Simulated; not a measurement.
# Br6SnRb2, LDA: a self-consistent calculation at fixed positions

Program: an electronic-structure code (development build), plane waves with its own PAW datasets. The cell is a known structure type with other elements put in, at an estimated volume, with no exact symmetry. It was generated, and needn't be a real material.

## Input

Lengths are in Å, energies in eV and positions fractional. Keys for the starting density, mixing and convergence are left out.

```yaml
crystal:
  lattice:
    - [0.1294206, 5.27814073, 5.16425252]
    - [5.41873671, 0.04775967, 5.24591446]
    - [5.24438991, 5.18545486, 0.22210647]
  atoms:
    - { symbol: Br, position: [0.744243, 0.224025, 0.266175] }
    - { symbol: Br, position: [0.319088, 0.712638, 0.228926] }
    - { symbol: Br, position: [0.232599, 0.729242, 0.752083] }
    - { symbol: Br, position: [0.77349, 0.242276, 0.695248] }
    - { symbol: Br, position: [0.231519, 0.204996, 0.804781] }
    - { symbol: Br, position: [0.735295, 0.779823, 0.248152] }
    - { symbol: Sn, position: [0.510761, 0.509275, 0.471145] }
    - { symbol: Rb, position: [0.301201, 0.25063, 0.266906] }
    - { symbol: Rb, position: [0.754617, 0.781154, 0.720149] }
kpoints:
  mp_grid: { grid: [3, 3, 3], shift: [0.0, 0.5, 0.5] }
magnetization:
  spin_polarized: false
scf:
  occupations: { method: fermi_dirac, width: 0.0981 }
  lower_state_search: "off"
hamiltonian:
  pseudopotentials: { kind: paw }
  xc: lda
basis:
  ecutwfc: 420
```

## Result

- Free energy: -28393.7657 eV per cell, -3154.8629 eV per atom (its zero depends on the PAW datasets)
- Energy extrapolated to zero smearing: -28393.7654 eV per cell
- Valence electrons: 74
- k-points at the start of the run: 14
- Spin: not polarised

Electrons near each atom are the smooth valence density's integral over a sphere (radii in Å: Br 1.40, Sn 1.40, Rb 1.40). The spheres may overlap, only waves up to 11 Å⁻¹ are summed, and the values aren't ionic charges.

| Atom | Electrons |
|---|---|
| Br 1 | 6.11 |
| Br 2 | 6.25 |
| Br 3 | 6.06 |
| Br 4 | 6.08 |
| Br 5 | 6.02 |
| Br 6 | 6.10 |
| Sn 7 | 12.43 |
| Rb 8 | 7.45 |
| Rb 9 | 7.44 |

Long-wave Fourier components of the smooth valence density, as its integral over the cell times exp(-iG·r), in electrons:

| h k l | d, Å | Re | Im |
|---|---|---|---|
| 1 1 1 | 6.145 | -10.8 | -1.63 |
| 0 1 0 | 6.067 | -8.60 | 0.38 |
| 1 0 0 | 5.942 | -14.7 | 1.64 |
| 0 0 1 | 5.800 | -13.2 | -2.62 |
| 0 1 1 | 5.260 | 7.55 | 3.87 |
| 1 0 1 | 5.206 | 9.29 | 3.02 |
| 1 1 0 | 5.086 | 8.63 | 1.35 |
| 1 2 1 | 3.769 | 11.7 | -4.44 |
| 1 -1 0 | 3.718 | 12.3 | 3.38 |
| 2 1 1 | 3.689 | 10.8 | -1.43 |
| 1 1 2 | 3.682 | 11.4 | -4.32 |
| 0 1 -1 | 3.589 | 11.8 | -2.87 |
| 1 0 -1 | 3.553 | 10.5 | -11.1 |
| 0 2 1 | 3.212 | -7.41 | -0.84 |

This state isn't known to be the ground state.
